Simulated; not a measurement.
# Sb2Mn2Eu, ωPBEh: a self-consistent calculation at fixed positions

Program: an electronic-structure code (development build), plane waves with its own PAW datasets. The cell is strained, with displaced atoms. It was generated, and needn't be a real material.

## Input

Lengths are in Å, energies in eV and positions fractional. Keys for the starting density, mixing and convergence are left out.

```yaml
crystal:
  lattice:
    - [4.617448, 0.005579, -0.017943]
    - [-2.303892, 3.966821, 0.064604]
    - [-0.030075, 0.107674, 7.779191]
  atoms:
    - { symbol: Sb, position: [0.366596, 0.664076, 0.271232] }
    - { symbol: Sb, position: [0.69632, 0.343526, 0.748566] }
    - { symbol: Mn, position: [0.355939, 0.674273, 0.601168], spin: 4.5 }
    - { symbol: Mn, position: [0.651529, 0.306192, 0.38745], spin: -4.5 }
    - { symbol: Eu, position: [0.998097, 0.029583, 0.011398], spin: 7.0 }
kpoints:
  mp_grid: { grid: [5, 5, 3], shift: [0, 0, 0] }
magnetization:
  spin_polarized: true
scf:
  occupations: { method: fermi_dirac, width: 0.0202 }
hamiltonian:
  pseudopotentials: { kind: paw }
  xc: wpbeh
basis:
  ecutwfc: 420
```

## Result

- Free energy: -29533.9089 eV per cell, -5906.7818 eV per atom (its zero depends on the PAW datasets)
- Energy extrapolated to zero smearing: -29533.9089 eV per cell
- Valence electrons: 77
- k-points at the start of the run: 38
- Spin: collinear
- Total spin moment of the cell: about 7.0 μB

Electrons near each atom are the smooth valence density's integral over a sphere (radii in Å: Sb 1.40, Mn 1.40, Eu 1.40). The spheres may overlap, only waves up to 11 Å⁻¹ are summed, and the values aren't ionic charges. The spin moments are the program's own, from other spheres that don't overlap.

| Atom | Electrons | Spin moment, μB |
|---|---|---|
| Sb 1 | 13.37 | -0.01 |
| Sb 2 | 13.26 | -0.03 |
| Mn 3 | 13.93 | 4.31 |
| Mn 4 | 13.91 | -4.40 |
| Eu 5 | 14.81 | 6.93 |

Long-wave Fourier components of the smooth valence density, as its integral over the cell times exp(-iG·r), in electrons:

| h k l | d, Å | Re | Im |
|---|---|---|---|
| 0 0 1 | 7.777 | -8.63 | -1.72 |
| 1 0 0 | 3.996 | -13.2 | 2.68 |
| 1 -1 0 | 3.987 | -9.68 | 5.09 |
| 0 1 0 | 3.969 | -9.43 | -2.50 |
| 0 0 2 | 3.888 | -4.23 | 1.33 |
| 1 -1 -1 | 3.578 | 14.1 | 2.42 |
| 0 1 1 | 3.575 | 23.0 | -4.96 |
| 1 0 1 | 3.564 | 16.7 | 3.93 |
| 1 0 -1 | 3.543 | 28.4 | -1.50 |
| 1 -1 1 | 3.518 | 25.5 | -2.79 |
| 0 1 -1 | 3.496 | 14.5 | -1.39 |
| 0 1 2 | 2.817 | 31.3 | -1.92 |
| 1 -1 -2 | 2.813 | -0.34 | 5.60 |
| 1 0 2 | 2.797 | 1.04 | -5.43 |

This state isn't known to be the ground state.
